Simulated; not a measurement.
# F12Ni2Pt2, r2SCAN +U: a self-consistent calculation at fixed positions

Program: an electronic-structure code (development build), plane waves with its own PAW datasets. The cell is a known structure type with other elements put in, at an estimated volume. It was generated, and needn't be a real material.

## Input

Lengths are in Å, energies in eV and positions fractional. Keys for the starting density, mixing and convergence are left out.

```yaml
crystal:
  lattice:
    - [2.430568, 4.297936, 0.0]
    - [-4.947118, 0.0, 0.0]
    - [-2.363479, -1.37999, 9.21714]
  atoms:
    - { symbol: F, position: [0.3632, 0.2519, 0.1264] }
    - { symbol: F, position: [0.6368, 0.7481, 0.8736] }
    - { symbol: Ni, position: [0.0, 0.0, 0.0] }
    - { symbol: Ni, position: [0.5, 0.5, 0.5] }
    - { symbol: F, position: [0.7091, 0.9583, 0.1262] }
    - { symbol: F, position: [0.2909, 0.0417, 0.8738] }
    - { symbol: F, position: [0.4627, 0.8554, 0.3741] }
    - { symbol: F, position: [0.5373, 0.1446, 0.6259] }
    - { symbol: F, position: [0.999, 0.5848, 0.1287] }
    - { symbol: F, position: [0.001, 0.4152, 0.8713] }
    - { symbol: F, position: [0.0893, 0.196, 0.3709] }
    - { symbol: F, position: [0.9107, 0.804, 0.6291] }
    - { symbol: F, position: [0.7561, 0.4943, 0.3735] }
    - { symbol: F, position: [0.2439, 0.5057, 0.6265] }
    - { symbol: Pt, position: [0.7305, 0.2236, 0.25] }
    - { symbol: Pt, position: [0.2695, 0.7764, 0.75] }
kpoints:
  mp_grid: { grid: [4, 4, 2], shift: [0.5, 0.0, 0.0] }
magnetization:
  spin_polarized: false
scf:
  occupations: { method: methfessel_paxton, width: 0.2055 }
  lower_state_search: "off"
hamiltonian:
  pseudopotentials: { kind: paw }
  xc: r2scan
  hubbard:
    projectors: all-electron-ortho-atomic
    sites: [{ species: Ni, l: d, u_eff: 4.12 }]
basis:
  ecutwfc: 500
```

## Result

- Free energy: -46469.3151 eV per cell, -2904.3322 eV per atom (its zero depends on the PAW datasets)
- Energy extrapolated to zero smearing: -46469.3151 eV per cell
- Valence electrons: 156
- k-points at the start of the run: 16
- Spin: not polarised

Electrons near each atom are the smooth valence density's integral over a sphere (radii in Å: F 0.96, Ni 1.38, Pt 1.40). The spheres may overlap, only waves up to 11 Å⁻¹ are summed, and the values aren't ionic charges.

| Atom | Electrons |
|---|---|
| F 1 | 6.76 |
| F 2 | 6.76 |
| Ni 3 | 17.56 |
| Ni 4 | 17.59 |
| F 5 | 6.75 |
| F 6 | 6.75 |
| F 7 | 6.75 |
| F 8 | 6.75 |
| F 9 | 6.74 |
| F 10 | 6.74 |
| F 11 | 6.75 |
| F 12 | 6.75 |
| F 13 | 6.75 |
| F 14 | 6.75 |
| Pt 15 | 17.57 |
| Pt 16 | 17.57 |

Eigenvalues of the Hubbard occupation matrices (for one spin):

- Ni 3 3d: 0.18 0.97 1.00 1.00 1.00
- Ni 4 3d: 0.18 0.97 1.00 1.00 1.00

Long-wave Fourier components of the smooth valence density, as its integral over the cell times exp(-iG·r), in electrons:

| h k l | d, Å | Re | Im |
|---|---|---|---|
| 0 0 2 | 4.609 | 1.15 | 0.00 |
| 0 1 0 | 4.259 | 4.83 | 0.00 |
| 1 0 0 | 4.251 | -3.03 | 0.00 |
| 1 -1 -1 | 4.211 | -1.93 | 0.00 |
| 0 1 1 | 4.104 | 1.71 | 0.00 |
| 1 0 -1 | 4.098 | 1.70 | 0.00 |
| 1 -1 0 | 4.093 | 1.88 | 0.00 |
| 0 1 -1 | 3.665 | 58.0 | 0.00 |
| 1 0 1 | 3.659 | 58.3 | 0.00 |
| 1 -1 -2 | 3.613 | 57.7 | 0.00 |
| 1 -1 1 | 3.399 | 1.78 | 0.00 |
| 0 1 2 | 3.387 | -3.99 | 0.00 |
| 1 0 -2 | 3.384 | 2.27 | 0.00 |
| 0 1 -2 | 2.920 | -2.89 | 0.00 |

This state isn't known to be the ground state.
